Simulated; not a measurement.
# FeCr, PBE with spin-orbit coupling: a self-consistent calculation at fixed positions

Program: an electronic-structure code (development build), plane waves with its own PAW datasets. The cell is a known structure type with other elements put in, at an estimated volume. It was generated, and needn't be a real material.

## Input

Lengths are in Å, energies in eV and positions fractional. Keys for the starting density, mixing and convergence are left out.

```yaml
crystal:
  lattice:
    - [2.81773718, 0.0, 0.0]
    - [0.0, 2.81773718, 0.0]
    - [0.0, 0.0, 2.81773718]
  atoms:
    - { symbol: Fe, position: [0.0, 0.0, 0.0], spin: 3.34, spin_axis: [0.0, 0.0, 1.0] }
    - { symbol: Cr, position: [0.5, 0.5, 0.5], spin: 2.51, spin_axis: [1.0, 0.0, 0.0] }
kpoints:
  mp_grid: { grid: [6, 6, 6], shift: [0.0, 0.0, 0.0] }
magnetization:
  noncollinear: true
  spin_orbit: true
scf:
  occupations: { method: fermi_dirac, width: 0.036 }
hamiltonian:
  pseudopotentials: { kind: paw_fr }
  xc: pbe
basis:
  ecutwfc: 420
```

## Result

The moments were held by a constraint that the input above leaves out: spin_locking {"lock_directions": true}.

- Free energy: -7858.1713 eV per cell, -3929.0856 eV per atom (its zero depends on the PAW datasets)
- Energy extrapolated to zero smearing: -7858.1638 eV per cell
- Valence electrons: 30
- k-points at the start of the run: 80
- Spin: spinor wavefunctions
- Total spin moment of the cell: about (0.0, 0.0, 1.8) μB

Electrons near each atom are the smooth valence density's integral over a sphere (radii in Å: Fe 1.40, Cr 1.40). The spheres may overlap, only waves up to 11 Å⁻¹ are summed, and the values aren't ionic charges. The spin moments are the program's own, under a smooth weight round each atom that overlaps its neighbours', so an atom can show some of a neighbour's spin and they needn't add up to the total.

| Atom | Electrons | Spin moment (x, y, z), μB |
|---|---|---|
| Fe 1 | 16.25 | 0.00, 0.00, 1.71 |
| Cr 2 | 13.95 | 0.00, 0.00, 0.04 |

Long-wave Fourier components of the smooth valence density, as the integral over the cell of the density times exp(-iG·r), in electrons:

| h k l | d, Å | Re | Im |
|---|---|---|---|
| 0 0 1 | 2.818 | 2.04 | 0.00 |
| 0 1 0 | 2.818 | 2.04 | 0.00 |
| 1 0 0 | 2.818 | 2.04 | 0.00 |
| 0 1 1 | 1.992 | 14.8 | 0.00 |
| 0 1 -1 | 1.992 | 14.8 | 0.00 |
| 1 0 1 | 1.992 | 14.8 | 0.00 |
| 1 0 -1 | 1.992 | 14.8 | 0.00 |
| 1 1 0 | 1.992 | 14.8 | 0.00 |
| 1 -1 0 | 1.992 | 14.8 | 0.00 |
| 1 1 1 | 1.627 | 1.56 | 0.00 |
| 1 1 -1 | 1.627 | 1.56 | 0.00 |
| 1 -1 1 | 1.627 | 1.56 | 0.00 |
| 1 -1 -1 | 1.627 | 1.56 | 0.00 |
| 0 0 2 | 1.409 | 9.31 | 0.00 |
